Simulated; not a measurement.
# Na2Sb, r2SCAN: a self-consistent calculation at fixed positions

Program: an electronic-structure code (development build), plane waves with its own PAW datasets. The cell is a known structure type with other elements put in, then strained and with its atoms displaced. It was generated, and needn't be a real material.

## Input

Lengths are in Å, energies in eV and positions fractional. Keys for the starting density, mixing and convergence are left out.

```yaml
crystal:
  lattice:
    - [0.158384, 3.517459, 3.613149]
    - [3.623638, 0.0439, 3.727633]
    - [3.628513, 3.636818, 0.039025]
  atoms:
    - { symbol: Na, position: [0.150087, 0.236649, 0.275199] }
    - { symbol: Na, position: [0.727224, 0.696677, 0.825891] }
    - { symbol: Sb, position: [0.974421, 0.982189, 0.011905] }
kpoints:
  mp_grid: { grid: [5, 4, 4], shift: [0.5, 0.5, 0.0] }
magnetization:
  spin_polarized: false
scf:
  occupations: { method: fermi_dirac }
  lower_state_search: "off"
hamiltonian:
  pseudopotentials: { kind: paw }
  xc: r2scan
basis:
  ecutwfc: 500
```

## Result

- Free energy: -9477.1677 eV per cell, -3159.0559 eV per atom (its zero depends on the PAW datasets)
- Energy extrapolated to zero smearing: -9477.1154 eV per cell
- Valence electrons: 33
- k-points at the start of the run: 40
- Spin: not polarised

Electrons near each atom are the smooth valence density's integral over a sphere (radii in Å: Na 1.40, Sb 1.40). The spheres may overlap, only waves up to 11 Å⁻¹ are summed, and the values aren't ionic charges.

| Atom | Electrons |
|---|---|
| Na 1 | 8.30 |
| Na 2 | 8.30 |
| Sb 3 | 13.12 |

Long-wave Fourier components of the smooth valence density, as its integral over the cell times exp(-iG·r), in electrons:

| h k l | d, Å | Re | Im |
|---|---|---|---|
| 1 1 1 | 4.231 | 7.15 | 1.10 |
| 0 0 1 | 4.170 | 13.4 | -1.56 |
| 0 1 0 | 4.158 | 9.28 | 0.85 |
| 1 0 0 | 3.986 | 14.0 | 3.06 |
| 1 1 0 | 3.648 | -1.80 | -5.16 |
| 1 0 1 | 3.552 | -2.89 | -0.01 |
| 0 1 1 | 3.542 | -3.93 | 1.90 |
| 1 2 1 | 2.598 | 18.2 | 8.08 |
| 0 1 -1 | 2.574 | 17.8 | 7.42 |
| 1 1 2 | 2.568 | 18.8 | 0.47 |
| 2 1 1 | 2.517 | 15.4 | 9.19 |
| 1 0 -1 | 2.488 | 16.6 | 9.64 |
| 1 -1 0 | 2.451 | 18.5 | 2.35 |
| 1 2 0 | 2.219 | 6.07 | 2.48 |

This state isn't known to be the ground state.
